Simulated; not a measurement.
# GdCo2B2, PBE +U: a self-consistent calculation at fixed positions

Program: an electronic-structure code (development build), plane waves with its own PAW datasets. The cell matches entry 1510994 of the Crystallography Open Database, at 0.991 times its volume per atom.

## Input

Lengths are in Å, energies in eV and positions fractional. Keys for the starting density, mixing and convergence are left out.

```yaml
crystal:
  lattice:
    - [-1.78518966, 1.78518966, 4.68606055]
    - [1.78518966, -1.78518966, 4.68606055]
    - [1.78518966, 1.78518966, -4.68606055]
  atoms:
    - { symbol: Gd, position: [0.0, 0.0, 0.0], spin: 7.0 }
    - { symbol: Co, position: [0.75, 0.25, 0.5], spin: 3.0 }
    - { symbol: Co, position: [0.25, 0.75, 0.5], spin: 3.0 }
    - { symbol: B, position: [0.375, 0.375, 0.0] }
    - { symbol: B, position: [0.625, 0.625, 0.0] }
kpoints:
  mp_grid: { grid: [5, 5, 7], shift: [0.5, 0.5, 0.5] }
magnetization:
  spin_polarized: true
scf:
  occupations: { method: gaussian, width: 0.0226 }
  lower_state_search: full
hamiltonian:
  pseudopotentials: { kind: paw }
  xc: pbe
  hubbard:
    projectors: all-electron-ortho-atomic
    sites:
      - { species: Co, l: d, u_eff: 5.5 }
      - { species: Gd, l: f, u_eff: 2.88 }
basis:
  ecutwfc: 420
```

## Result

- Free energy: -19890.5126 eV per cell, -3978.1025 eV per atom (its zero depends on the PAW datasets)
- Energy extrapolated to zero smearing: -19890.5124 eV per cell
- Valence electrons: 58
- k-points at the start of the run: 88 (the crystal's symmetry wasn't imposed)
- Spin: collinear
- Total spin moment of the cell: about 7.3 μB

Electrons near each atom are the smooth valence density's integral over a sphere (radii in Å: Gd 1.40, Co 1.39, B 1.15). The spheres may overlap, only waves up to 11 Å⁻¹ are summed, and the values aren't ionic charges. The spin moments are the program's own, from other spheres that don't overlap.

| Atom | Electrons | Spin moment, μB |
|---|---|---|
| Gd 1 | 15.84 | 7.02 |
| Co 2 | 17.15 | 1.70 |
| Co 3 | 17.15 | -1.68 |
| B 4 | 2.82 | -0.01 |
| B 5 | 2.82 | -0.01 |

Long-wave Fourier components of the smooth valence density, as its integral over the cell times exp(-iG·r), in electrons:

| h k l | d, Å | Re | Im |
|---|---|---|---|
| 1 1 -1 | 4.686 | -15.8 | 0.00 |
| 0 1 0 | 3.337 | 9.10 | 0.00 |
| 0 1 -1 | 3.337 | 9.09 | 0.00 |
| 1 0 0 | 3.337 | 9.09 | 0.00 |
| 1 0 -1 | 3.337 | 9.09 | 0.00 |
| 0 0 1 | 2.525 | -12.0 | 0.00 |
| 1 -1 0 | 2.525 | -12.0 | 0.00 |
| 1 2 -2 | 2.351 | 9.24 | -0.01 |
| 1 2 -1 | 2.351 | 9.25 | 0.01 |
| 2 1 -2 | 2.351 | 9.24 | 0.01 |
| 2 1 -1 | 2.351 | 9.25 | -0.01 |
| 2 2 -2 | 2.343 | 28.0 | 0.00 |
| 0 2 -1 | 2.223 | 28.3 | 0.00 |
| 1 1 0 | 2.223 | 28.3 | 0.00 |

This state isn't known to be the ground state.
